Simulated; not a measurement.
# Ca2Cr4O10, a composed functional: a self-consistent calculation at fixed positions

Program: an electronic-structure code (development build), plane waves with its own PAW datasets. The cell is a known structure type with other elements put in, then strained and with its atoms displaced. It was generated, and needn't be a real material.

## Input

Lengths are in Å, energies in eV and positions fractional. Keys for the starting density, mixing and convergence are left out.

```yaml
crystal:
  lattice:
    - [3.747927, -0.0084, 0.008607]
    - [1.884873, -4.887335, -0.008867]
    - [-0.02296, -0.02705, -9.988584]
  atoms:
    - { symbol: Ca, position: [0.192474, 0.623198, 0.751081] }
    - { symbol: Ca, position: [0.813651, 0.381462, 0.252422] }
    - { symbol: Cr, position: [0.129629, 0.727171, 0.43614] }
    - { symbol: Cr, position: [0.856048, 0.26982, 0.930078] }
    - { symbol: Cr, position: [0.878159, 0.261027, 0.562179] }
    - { symbol: Cr, position: [0.13765, 0.74232, 0.068391] }
    - { symbol: O, position: [0.782053, 0.444828, 0.750891] }
    - { symbol: O, position: [0.23256, 0.543427, 0.253467] }
    - { symbol: O, position: [0.037815, 0.914215, 0.88606] }
    - { symbol: O, position: [0.941074, 0.096915, 0.384559] }
    - { symbol: O, position: [0.947294, 0.095591, 0.118211] }
    - { symbol: O, position: [0.049282, 0.902742, 0.616473] }
    - { symbol: O, position: [0.316467, 0.367818, 0.936573] }
    - { symbol: O, position: [0.67825, 0.633134, 0.435466] }
    - { symbol: O, position: [0.692494, 0.635983, 0.06727] }
    - { symbol: O, position: [0.314529, 0.385906, 0.567602] }
kpoints:
  mp_grid: { grid: [5, 4, 2], shift: [0.0, 0.0, 0.5] }
magnetization:
  spin_polarized: false
scf:
  occupations: { method: fermi_dirac }
  lower_state_search: "off"
hamiltonian:
  pseudopotentials: { kind: paw }
  xc: { exchange: r2scan, correlation: pbesol }
basis:
  ecutwfc: 500
```

## Result

- Free energy: -22898.0859 eV per cell, -1431.1304 eV per atom (its zero depends on the PAW datasets)
- Energy extrapolated to zero smearing: -22897.7258 eV per cell
- Valence electrons: 136
- k-points at the start of the run: 20
- Spin: not polarised

Electrons near each atom are the smooth valence density's integral over a sphere (radii in Å: Ca 1.40, Cr 1.40, O 0.95). The spheres may overlap, only waves up to 11 Å⁻¹ are summed, and the values aren't ionic charges.

| Atom | Electrons |
|---|---|
| Ca 1 | 9.67 |
| Ca 2 | 9.75 |
| Cr 3 | 14.09 |
| Cr 4 | 14.20 |
| Cr 5 | 14.03 |
| Cr 6 | 14.10 |
| O 7 | 5.78 |
| O 8 | 5.78 |
| O 9 | 5.77 |
| O 10 | 5.77 |
| O 11 | 5.76 |
| O 12 | 5.78 |
| O 13 | 5.74 |
| O 14 | 5.75 |
| O 15 | 5.73 |
| O 16 | 5.74 |

Long-wave Fourier components of the smooth valence density, as its integral over the cell times exp(-iG·r), in electrons:

| h k l | d, Å | Re | Im |
|---|---|---|---|
| 0 0 1 | 9.988 | -0.58 | -0.14 |
| 0 0 2 | 4.994 | 21.9 | 0.60 |
| 0 1 0 | 4.883 | -23.0 | 0.03 |
| 0 1 1 | 4.396 | 10.4 | -0.17 |
| 0 1 -1 | 4.378 | -8.06 | -0.33 |
| 1 1 0 | 3.504 | 44.5 | 0.48 |
| 0 1 2 | 3.501 | 10.7 | -0.46 |
| 1 0 0 | 3.494 | 43.9 | 0.49 |
| 0 1 -2 | 3.482 | 7.22 | 1.62 |
| 0 0 3 | 3.329 | -1.64 | 0.09 |
| 1 1 -1 | 3.309 | 1.38 | -0.69 |
| 1 0 -1 | 3.304 | -2.37 | 0.38 |
| 1 1 1 | 3.304 | -0.64 | 0.16 |
| 1 0 1 | 3.292 | 0.20 | 0.93 |

This state isn't known to be the ground state.
